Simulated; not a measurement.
# Y4Cd2Ge4, PBE: a self-consistent calculation at fixed positions

Program: an electronic-structure code (development build), plane waves with its own PAW datasets. The cell is a slab in vacuum. It was generated, and needn't be a real material.

## Input

Lengths are in Å, energies in eV and positions fractional. Keys for the starting density, mixing and convergence are left out.

```yaml
crystal:
  lattice:
    - [4.139899, 0.0, 0.0]
    - [0.017005, -7.123, 0.0]
    - [0.0, 0.0, 17.915448]
  atoms:
    - { symbol: "Y", position: [0.499936, 0.694063, 0.160769] }
    - { symbol: "Y", position: [0.485729, 0.179786, 0.22296] }
    - { symbol: "Y", position: [0.472732, 0.29519, 0.029852] }
    - { symbol: "Y", position: [0.470917, 0.800468, 0.370757] }
    - { symbol: Cd, position: [0.952598, 0.005901, 0.091582] }
    - { symbol: Cd, position: [0.975387, 0.511547, 0.300135] }
    - { symbol: Ge, position: [0.989606, 0.855318, 0.235714] }
    - { symbol: Ge, position: [0.975745, 0.384987, 0.156559] }
    - { symbol: Ge, position: [0.982966, 0.137096, 0.350966] }
    - { symbol: Ge, position: [0.945018, 0.607824, 0.035186] }
kpoints:
  mp_grid: { grid: [4, 3, 1], shift: [0.0, 0.0, 0.0] }
magnetization:
  spin_polarized: false
scf:
  occupations: { method: gaussian, width: 0.0279 }
  lower_state_search: "off"
hamiltonian:
  pseudopotentials: { kind: paw }
  xc: pbe
basis:
  ecutwfc: 420
```

## Result

- Free energy: -49085.3736 eV per cell, -4908.5374 eV per atom (its zero depends on the PAW datasets)
- Energy extrapolated to zero smearing: -49085.3705 eV per cell
- Valence electrons: 140
- k-points at the start of the run: 7
- Spin: not polarised

Electrons near each atom are the smooth valence density's integral over a sphere (radii in Å: Y 1.40, Cd 1.40, Ge 1.40). The spheres may overlap, only waves up to 11 Å⁻¹ are summed, and the values aren't ionic charges.

| Atom | Electrons |
|---|---|
| Y 1 | 8.98 |
| Y 2 | 8.94 |
| Y 3 | 8.82 |
| Y 4 | 8.75 |
| Cd 5 | 18.81 |
| Cd 6 | 18.83 |
| Ge 7 | 13.09 |
| Ge 8 | 13.12 |
| Ge 9 | 12.71 |
| Ge 10 | 12.80 |

Long-wave Fourier components of the smooth valence density, as its integral over the cell times exp(-iG·r), in electrons:

| h k l | d, Å | Re | Im |
|---|---|---|---|
| 0 0 1 | 17.915 | 35.4 | -98.4 |
| 0 0 2 | 8.958 | -22.9 | -19.9 |
| 0 1 0 | 7.123 | -2.32 | 0.81 |
| 0 1 1 | 6.619 | -2.44 | -1.98 |
| 0 1 -1 | 6.619 | -5.42 | -2.38 |
| 0 0 3 | 5.972 | 19.0 | -13.0 |
| 0 1 2 | 5.575 | 0.44 | -4.67 |
| 0 1 -2 | 5.575 | 3.13 | 0.15 |
| 0 1 3 | 4.576 | -11.1 | -12.2 |
| 0 1 -3 | 4.576 | -5.36 | 11.1 |
| 0 0 4 | 4.479 | -6.35 | -26.7 |
| 1 0 0 | 4.140 | 47.6 | 11.6 |
| 1 0 1 | 4.034 | 18.7 | -28.9 |
| 1 0 -1 | 4.034 | 4.60 | 42.3 |

This state isn't known to be the ground state.
